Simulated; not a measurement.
# AuO2Cr, a composed functional: a self-consistent calculation at fixed positions

Program: an electronic-structure code (development build), plane waves with its own PAW datasets. The cell is a known structure type with other elements put in, then strained and with its atoms displaced. It was generated, and needn't be a real material.

## Input

Lengths are in Å, energies in eV and positions fractional. Keys for the starting density, mixing and convergence are left out.

```yaml
crystal:
  lattice:
    - [3.154662, 0.011083, -0.02196]
    - [-1.567733, 2.681041, 0.046134]
    - [-0.048496, -1.713237, 5.839474]
  atoms:
    - { symbol: Au, position: [0.011399, 0.980691, 0.989934] }
    - { symbol: O, position: [0.053443, 0.215539, 0.313272] }
    - { symbol: O, position: [0.899256, 0.828691, 0.679404] }
    - { symbol: Cr, position: [0.467921, 0.970719, 0.508958], spin: 3.0 }
kpoints:
  mp_grid: { grid: [4, 4, 2], shift: [0, 0, 0] }
magnetization:
  spin_polarized: true
scf:
  occupations: { method: fermi_dirac }
hamiltonian:
  pseudopotentials: { kind: paw }
  xc:
    exchange: pbe
    correlation: pbe
    exx: { coeff: 0.106, omega: 0.193 }
basis:
  ecutwfc: 420
```

## Result

The hybrid ran on the mesh above. Its free energy and density were then corrected to a 7×7×3 mesh, by adding the change that a PBE run showed between the two meshes.

- Free energy: -17661.5674 eV per cell, -4415.3919 eV per atom (its zero depends on the PAW datasets)
- Valence electrons: 45
- k-points at the start of the run: 20
- Spin: collinear
- Total spin moment of the cell: about 3.0 μB

Electrons near each atom are the smooth valence density's integral over a sphere (radii in Å: Au 1.40, O 0.95, Cr 1.40). The spheres may overlap, only waves up to 11 Å⁻¹ are summed, and the values aren't ionic charges. The spin moments are the program's own, from other spheres that don't overlap.

| Atom | Electrons | Spin moment, μB |
|---|---|---|
| Au 1 | 18.42 | -0.01 |
| O 2 | 5.74 | -0.03 |
| O 3 | 5.86 | -0.02 |
| Cr 4 | 13.49 | 2.49 |

Long-wave Fourier components of the smooth valence density, as its integral over the cell times exp(-iG·r), in electrons:

| h k l | d, Å | Re | Im |
|---|---|---|---|
| 0 0 1 | 5.861 | -0.22 | 1.60 |
| 0 0 2 | 2.930 | 14.8 | 0.20 |
| 1 0 0 | 2.697 | 9.22 | -1.39 |
| 1 -1 0 | 2.690 | 7.52 | -0.41 |
| 0 1 -1 | 2.645 | 7.70 | -2.39 |
| 1 0 -1 | 2.605 | 18.6 | 0.84 |
| 0 1 0 | 2.588 | 20.9 | 2.37 |
| 1 -1 1 | 2.572 | 20.5 | -0.86 |
| 1 -1 -1 | 2.334 | 9.88 | -3.46 |
| 1 0 1 | 2.320 | 10.8 | 0.08 |
| 0 1 -2 | 2.265 | 9.28 | 3.37 |
| 0 1 1 | 2.162 | -5.88 | 1.35 |
| 1 0 -2 | 2.155 | -5.15 | -4.44 |
| 1 -1 2 | 2.121 | -5.36 | -1.97 |

This state isn't known to be the ground state.
